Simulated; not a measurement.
# O10V4Na2, PBE +U: a self-consistent calculation at fixed positions

Program: an electronic-structure code (development build), plane waves with its own PAW datasets. The cell matches entry 1521681 of the Crystallography Open Database, at 0.996 times its volume per atom.

## Input

Lengths are in Å, energies in eV and positions fractional. Keys for the starting density, mixing and convergence are left out.

```yaml
crystal:
  lattice:
    - [11.27211894, 0.0, 0.0]
    - [0.0, 3.61622598, 0.0]
    - [0.0, 0.0, 4.59193788]
  atoms:
    - { symbol: O, position: [0.0, 0.0, 0.983] }
    - { symbol: O, position: [0.5, 0.5, 0.017] }
    - { symbol: O, position: [0.137, 0.0, 0.443] }
    - { symbol: O, position: [0.863, 0.0, 0.443] }
    - { symbol: O, position: [0.637, 0.5, 0.557] }
    - { symbol: O, position: [0.363, 0.5, 0.557] }
    - { symbol: V, position: [0.152, 0.0, 0.113] }
    - { symbol: V, position: [0.848, 0.0, 0.113] }
    - { symbol: V, position: [0.652, 0.5, 0.887] }
    - { symbol: V, position: [0.348, 0.5, 0.887] }
    - { symbol: O, position: [0.68, 0.0, 0.007] }
    - { symbol: O, position: [0.32, 0.0, 0.007] }
    - { symbol: O, position: [0.18, 0.5, 0.993] }
    - { symbol: O, position: [0.82, 0.5, 0.993] }
    - { symbol: Na, position: [0.5, 0.0, 0.344] }
    - { symbol: Na, position: [0.0, 0.5, 0.656] }
kpoints:
  mp_grid: { grid: [2, 5, 4], shift: [0.0, 0.5, 0.5] }
magnetization:
  spin_polarized: true
scf:
  occupations: { method: fermi_dirac }
hamiltonian:
  pseudopotentials: { kind: paw }
  xc: pbe
  hubbard:
    projectors: all-electron-ortho-atomic
    sites: [{ species: V, l: d, u_eff: 1.7 }]
basis:
  ecutwfc: 420
```

## Result

- Free energy: -20301.4876 eV per cell, -1268.8430 eV per atom (its zero depends on the PAW datasets)
- Energy extrapolated to zero smearing: -20301.4678 eV per cell
- Valence electrons: 130
- k-points at the start of the run: 12
- Spin: collinear
- Total spin moment of the cell: about 2.0 μB

Electrons near each atom are the smooth valence density's integral over a sphere (radii in Å: O 0.95, V 1.40, Na 1.40). The spheres may overlap, only waves up to 11 Å⁻¹ are summed, and the values aren't ionic charges. The spin moments are the program's own, from other spheres that don't overlap.

| Atom | Electrons | Spin moment, μB |
|---|---|---|
| O 1 | 5.79 | -0.09 |
| O 2 | 5.79 | -0.09 |
| O 3 | 5.86 | -0.03 |
| O 4 | 5.86 | -0.03 |
| O 5 | 5.86 | -0.03 |
| O 6 | 5.86 | -0.03 |
| V 7 | 14.62 | 0.35 |
| V 8 | 14.62 | 0.35 |
| V 9 | 14.62 | 0.35 |
| V 10 | 14.62 | 0.35 |
| O 11 | 5.80 | 0.00 |
| O 12 | 5.80 | 0.00 |
| O 13 | 5.80 | 0.00 |
| O 14 | 5.80 | 0.00 |
| Na 15 | 8.34 | 0.00 |
| Na 16 | 8.34 | 0.00 |

Long-wave Fourier components of the smooth valence density, as its integral over the cell times exp(-iG·r), in electrons:

| h k l | d, Å | Re | Im |
|---|---|---|---|
| 2 0 0 | 5.636 | -5.10 | 0.00 |
| 0 0 1 | 4.592 | 34.8 | 0.00 |
| 1 0 1 | 4.253 | 0.00 | -5.78 |
| 1 0 -1 | 4.253 | 0.00 | 5.78 |
| 2 0 1 | 3.560 | -16.9 | 0.00 |
| 2 0 -1 | 3.560 | -16.9 | 0.00 |
| 1 1 0 | 3.443 | 20.7 | 0.00 |
| 1 -1 0 | 3.443 | 20.7 | 0.00 |
| 3 0 1 | 2.908 | 0.00 | 36.6 |
| 3 0 -1 | 2.908 | 0.00 | -36.6 |
| 0 1 1 | 2.841 | 0.00 | -37.5 |
| 0 1 -1 | 2.841 | 0.00 | 37.5 |
| 4 0 0 | 2.818 | -22.3 | 0.00 |
| 1 1 1 | 2.755 | 11.5 | 0.00 |

This state isn't known to be the ground state.
